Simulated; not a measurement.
# Ca2Al2F10, PBEsol: a self-consistent calculation at fixed positions

Program: an electronic-structure code (development build), plane waves with its own PAW datasets. The cell matches entry 1000300 of the Crystallography Open Database, at 0.986 times its volume per atom.

## Input

Lengths are in Å, energies in eV and positions fractional. Keys for the starting density, mixing and convergence are left out.

```yaml
crystal:
  lattice:
    - [4.335956, 3.143966, 0.0]
    - [4.335956, -3.143966, 0.0]
    - [3.096157, 0.0, -6.627652]
  atoms:
    - { symbol: Ca, position: [0.5424, 0.4576, 0.75] }
    - { symbol: Ca, position: [0.4576, 0.5424, 0.25] }
    - { symbol: Al, position: [0.0, 0.0, 0.0] }
    - { symbol: Al, position: [0.0, 0.0, 0.5] }
    - { symbol: F, position: [0.9422, 0.0578, 0.75] }
    - { symbol: F, position: [0.0578, 0.9422, 0.25] }
    - { symbol: F, position: [0.7283, 0.2945, 0.0263] }
    - { symbol: F, position: [0.7055, 0.2717, 0.4737] }
    - { symbol: F, position: [0.2717, 0.7055, 0.9737] }
    - { symbol: F, position: [0.2945, 0.7283, 0.5263] }
    - { symbol: F, position: [0.7611, 0.7967, 0.113] }
    - { symbol: F, position: [0.2033, 0.2389, 0.387] }
    - { symbol: F, position: [0.2389, 0.2033, 0.887] }
    - { symbol: F, position: [0.7967, 0.7611, 0.613] }
kpoints:
  mp_grid: { grid: [4, 4, 3], shift: [0.0, 0.0, 0.0] }
magnetization:
  spin_polarized: false
scf:
  occupations: { method: tetrahedron }
  lower_state_search: "off"
hamiltonian:
  pseudopotentials: { kind: paw }
  xc: pbesol
basis:
  ecutwfc: 420
```

## Result

- Free energy: -12665.2197 eV per cell, -904.6585 eV per atom (its zero depends on the PAW datasets)
- Valence electrons: 96
- k-points at the start of the run: 17
- Spin: not polarised

Electrons near each atom are the smooth valence density's integral over a sphere (radii in Å: Ca 1.40, Al 1.40, F 0.96). The spheres may overlap, only waves up to 11 Å⁻¹ are summed, and the values aren't ionic charges.

| Atom | Electrons |
|---|---|
| Ca 1 | 8.59 |
| Ca 2 | 8.59 |
| Al 3 | 4.90 |
| Al 4 | 4.90 |
| F 5 | 6.80 |
| F 6 | 6.80 |
| F 7 | 6.78 |
| F 8 | 6.78 |
| F 9 | 6.78 |
| F 10 | 6.78 |
| F 11 | 6.78 |
| F 12 | 6.78 |
| F 13 | 6.78 |
| F 14 | 6.78 |

Long-wave Fourier components of the smooth valence density, as its integral over the cell times exp(-iG·r), in electrons:

| h k l | d, Å | Re | Im |
|---|---|---|---|
| 0 1 0 | 4.909 | -0.46 | 0.00 |
| 1 0 0 | 4.909 | -0.46 | 0.00 |
| 0 1 1 | 4.564 | 4.28 | 0.00 |
| 1 0 1 | 4.564 | -4.28 | 0.00 |
| 1 1 0 | 3.928 | 28.7 | 0.00 |
| 0 1 -1 | 3.524 | -3.09 | 0.00 |
| 1 0 -1 | 3.524 | 3.09 | 0.00 |
| 1 1 2 | 3.318 | 3.01 | 0.00 |
| 0 0 2 | 3.314 | 2.89 | 0.00 |
| 0 1 2 | 3.162 | 20.0 | 0.00 |
| 1 0 2 | 3.162 | 20.0 | 0.00 |
| 1 -1 0 | 3.144 | 20.8 | 0.00 |
| 1 -1 1 | 2.841 | 0.07 | 0.00 |
| 1 -1 -1 | 2.841 | -0.07 | 0.00 |

This state isn't known to be the ground state.
